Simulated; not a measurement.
# Zr3In, PBE +U: a self-consistent calculation at fixed positions

Program: an electronic-structure code (development build), plane waves with its own PAW datasets. The cell is strained, with displaced atoms. It was generated, and needn't be a real material.

## Input

Lengths are in Å, energies in eV and positions fractional. Keys for the starting density, mixing and convergence are left out.

```yaml
crystal:
  lattice:
    - [4.349189, 0.025658, -0.018762]
    - [0.025658, 4.580147, -0.041075]
    - [-0.018762, -0.041075, 4.522797]
  atoms:
    - { symbol: Zr, position: [0.070626, 0.487244, 0.619063] }
    - { symbol: Zr, position: [0.486148, 0.069046, 0.478519] }
    - { symbol: Zr, position: [0.572391, 0.514156, 0.970257] }
    - { symbol: In, position: [0.017536, 0.977687, 0.923656] }
kpoints:
  mp_grid: { grid: [4, 4, 4], shift: [0.5, 0.5, 0.0] }
magnetization:
  spin_polarized: false
scf:
  occupations: { method: fermi_dirac }
  lower_state_search: "off"
hamiltonian:
  pseudopotentials: { kind: paw }
  xc: pbe
  hubbard:
    projectors: all-electron-ortho-atomic
    sites: [{ species: Zr, l: d, u_eff: 3.16 }]
basis:
  ecutwfc: 420
```

## Result

- Free energy: -18137.3914 eV per cell, -4534.3479 eV per atom (its zero depends on the PAW datasets)
- Energy extrapolated to zero smearing: -18137.3261 eV per cell
- Valence electrons: 49
- k-points at the start of the run: 32
- Spin: not polarised

Electrons near each atom are the smooth valence density's integral over a sphere (radii in Å: Zr 1.40, In 1.40). The spheres may overlap, only waves up to 11 Å⁻¹ are summed, and the values aren't ionic charges.

| Atom | Electrons |
|---|---|
| Zr 1 | 10.44 |
| Zr 2 | 10.08 |
| Zr 3 | 10.19 |
| In 4 | 11.87 |

Eigenvalues of the Hubbard occupation matrices (for one spin):

- Zr 1 4d: 0.24 0.28 0.34 0.35 0.51
- Zr 2 4d: 0.22 0.26 0.29 0.30 0.47
- Zr 3 4d: 0.22 0.30 0.31 0.35 0.40

Long-wave Fourier components of the smooth valence density, as its integral over the cell times exp(-iG·r), in electrons:

| h k l | d, Å | Re | Im |
|---|---|---|---|
| 0 1 0 | 4.579 | 0.52 | -2.19 |
| 0 0 1 | 4.522 | 2.56 | 11.0 |
| 1 0 0 | 4.349 | 1.55 | -1.74 |
| 0 1 -1 | 3.247 | 0.47 | 7.42 |
| 0 1 1 | 3.189 | -0.79 | 1.97 |
| 1 1 0 | 3.171 | 1.56 | 1.39 |
| 1 0 -1 | 3.148 | 1.88 | -2.80 |
| 1 -1 0 | 3.136 | 2.75 | -4.17 |
| 1 0 1 | 3.122 | 5.24 | 11.6 |
| 1 1 -1 | 2.619 | 18.6 | -6.55 |
| 1 -1 1 | 2.584 | 16.4 | -1.09 |
| 1 1 1 | 2.574 | 17.0 | -3.88 |
| 1 -1 -1 | 2.569 | 17.9 | -3.98 |
| 0 2 0 | 2.290 | 16.0 | -1.50 |

This state isn't known to be the ground state.
